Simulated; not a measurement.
# Sn6Ni2EuSr, a composed functional: a self-consistent calculation at fixed positions

Program: an electronic-structure code (development build), plane waves with its own PAW datasets. The cell is a crystal's, with a point defect. It was generated, and needn't be a real material.

## Input

Lengths are in Å, energies in eV and positions fractional. Keys for the starting density, mixing and convergence are left out.

```yaml
crystal:
  lattice:
    - [-2.414829, 2.456591, 5.481272]
    - [4.800562, 0.088886, -0.0514]
    - [2.5926, 6.862802, -5.182955]
  atoms:
    - { symbol: Sn, position: [0.129577, 0.252019, 0.630475] }
    - { symbol: Sn, position: [0.62014, 0.242209, 0.126766] }
    - { symbol: Sn, position: [0.375734, 0.746694, 0.877332] }
    - { symbol: Sn, position: [0.87706, 0.758818, 0.374523] }
    - { symbol: Sn, position: [0.138195, 0.429748, 0.284348] }
    - { symbol: Sn, position: [0.647183, 0.433973, 0.787132] }
    - { symbol: Ni, position: [0.491787, 0.65117, 0.172592] }
    - { symbol: Ni, position: [0.982556, 0.642684, 0.668508] }
    - { symbol: Eu, position: [0.998872, 0.993867, 0.000122] }
    - { symbol: Sr, position: [0.500231, 0.999387, 0.502277] }
kpoints:
  mp_grid: { grid: [3, 4, 2], shift: [0.5, 0.0, 0.0] }
magnetization:
  spin_polarized: false
scf:
  occupations: { method: fermi_dirac, width: 0.0735 }
  lower_state_search: "off"
hamiltonian:
  pseudopotentials: { kind: paw }
  xc: { exchange: pbe, correlation: vwn5 }
basis:
  ecutwfc: 420
```

## Result

- Free energy: -60654.8979 eV per cell, -6065.4898 eV per atom (its zero depends on the PAW datasets)
- Energy extrapolated to zero smearing: -60654.7657 eV per cell
- Valence electrons: 147
- k-points at the start of the run: 14
- Spin: not polarised

Electrons near each atom are the smooth valence density's integral over a sphere (radii in Å: Sn 1.40, Ni 1.38, Eu 1.40, Sr 1.40). The spheres may overlap, only waves up to 11 Å⁻¹ are summed, and the values aren't ionic charges.

| Atom | Electrons |
|---|---|
| Sn 1 | 12.37 |
| Sn 2 | 12.38 |
| Sn 3 | 12.38 |
| Sn 4 | 12.41 |
| Sn 5 | 12.41 |
| Sn 6 | 12.42 |
| Ni 7 | 17.82 |
| Ni 8 | 17.82 |
| Eu 9 | 14.77 |
| Sr 10 | 8.07 |

Long-wave Fourier components of the smooth valence density, as its integral over the cell times exp(-iG·r), in electrons:

| h k l | d, Å | Re | Im |
|---|---|---|---|
| 0 0 1 | 8.341 | 6.91 | -0.10 |
| 1 0 0 | 5.860 | 6.44 | 0.93 |
| 1 0 -1 | 5.372 | -23.9 | -12.2 |
| 1 -1 -1 | 4.419 | -15.2 | 17.7 |
| 1 0 1 | 4.371 | -17.0 | 17.1 |
| 0 1 0 | 4.342 | -18.4 | 16.8 |
| 0 1 1 | 4.254 | 6.80 | -1.10 |
| 0 0 2 | 4.171 | -17.6 | -17.4 |
| 1 -1 0 | 4.159 | 6.13 | 0.04 |
| 1 0 -2 | 3.809 | 5.31 | -0.69 |
| 1 -1 -2 | 3.692 | 5.49 | -1.77 |
| 0 1 -1 | 3.546 | 5.15 | 1.68 |
| 0 1 2 | 3.405 | 26.7 | 3.10 |
| 1 -1 1 | 3.276 | 26.2 | -1.33 |

This state isn't known to be the ground state.
